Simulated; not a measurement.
# B4F2, a composed functional: a self-consistent calculation at fixed positions

Program: an electronic-structure code (development build), plane waves with its own PAW datasets. The cell is a known structure type with other elements put in, at an estimated volume. It was generated, and needn't be a real material.

## Input

Lengths are in Å, energies in eV and positions fractional. Keys for the starting density, mixing and convergence are left out.

```yaml
crystal:
  lattice:
    - [3.087244, 0.0, 0.0]
    - [-1.543622, 2.673635, 0.0]
    - [0.0, 0.0, 7.562087]
  atoms:
    - { symbol: B, position: [0.0, 0.0, 0.38] }
    - { symbol: B, position: [0.0, 0.0, 0.62] }
    - { symbol: B, position: [0.6667, 0.3333, 0.023] }
    - { symbol: B, position: [0.3333, 0.6667, 0.977] }
    - { symbol: F, position: [0.6667, 0.3333, 0.306] }
    - { symbol: F, position: [0.3333, 0.6667, 0.694] }
kpoints:
  mp_grid: { grid: [4, 4, 2], shift: [0, 0, 0] }
magnetization:
  spin_polarized: false
scf:
  occupations: { method: methfessel_paxton, width: 0.2937 }
hamiltonian:
  pseudopotentials: { kind: paw }
  xc:
    exchange: pbe
    correlation: pbe
    exx: { coeff: 0.491, omega: 0.185 }
basis:
  ecutwfc: 420
```

## Result

The hybrid ran on the mesh above. Its free energy and density were then corrected to a 7×7×3 mesh, by adding the change that a PBE run showed between the two meshes.

- Free energy: -2227.5692 eV per cell, -371.2615 eV per atom (its zero depends on the PAW datasets)
- Valence electrons: 26
- k-points at the start of the run: 14
- Spin: not polarised

Electrons near each atom are the smooth valence density's integral over a sphere (radii in Å: B 1.15, F 0.96). The spheres may overlap, only waves up to 11 Å⁻¹ are summed, and the values aren't ionic charges.

| Atom | Electrons |
|---|---|
| B 1 | 2.40 |
| B 2 | 2.40 |
| B 3 | 2.80 |
| B 4 | 2.80 |
| F 5 | 6.71 |
| F 6 | 6.71 |

Long-wave Fourier components of the smooth valence density, as its integral over the cell times exp(-iG·r), in electrons:

| h k l | d, Å | Re | Im |
|---|---|---|---|
| 0 0 1 | 7.562 | -2.98 | 0.00 |
| 0 0 2 | 3.781 | -4.90 | 0.00 |
| 1 0 0 | 2.674 | -4.05 | 0.00 |
| 0 1 0 | 2.674 | -4.05 | 0.00 |
| 1 -1 0 | 2.674 | -4.07 | 0.00 |
| 0 1 1 | 2.521 | -8.45 | 0.00 |
| 0 1 -1 | 2.521 | 7.54 | 0.00 |
| 1 0 1 | 2.521 | 7.54 | 0.00 |
| 1 0 -1 | 2.521 | -8.45 | 0.00 |
| 1 -1 1 | 2.521 | -8.46 | 0.00 |
| 1 -1 -1 | 2.521 | 7.51 | 0.00 |
| 0 0 3 | 2.521 | 11.2 | 0.00 |
| 0 1 2 | 2.183 | 7.65 | 0.00 |
| 0 1 -2 | 2.183 | -1.75 | 0.00 |

This state isn't known to be the ground state.
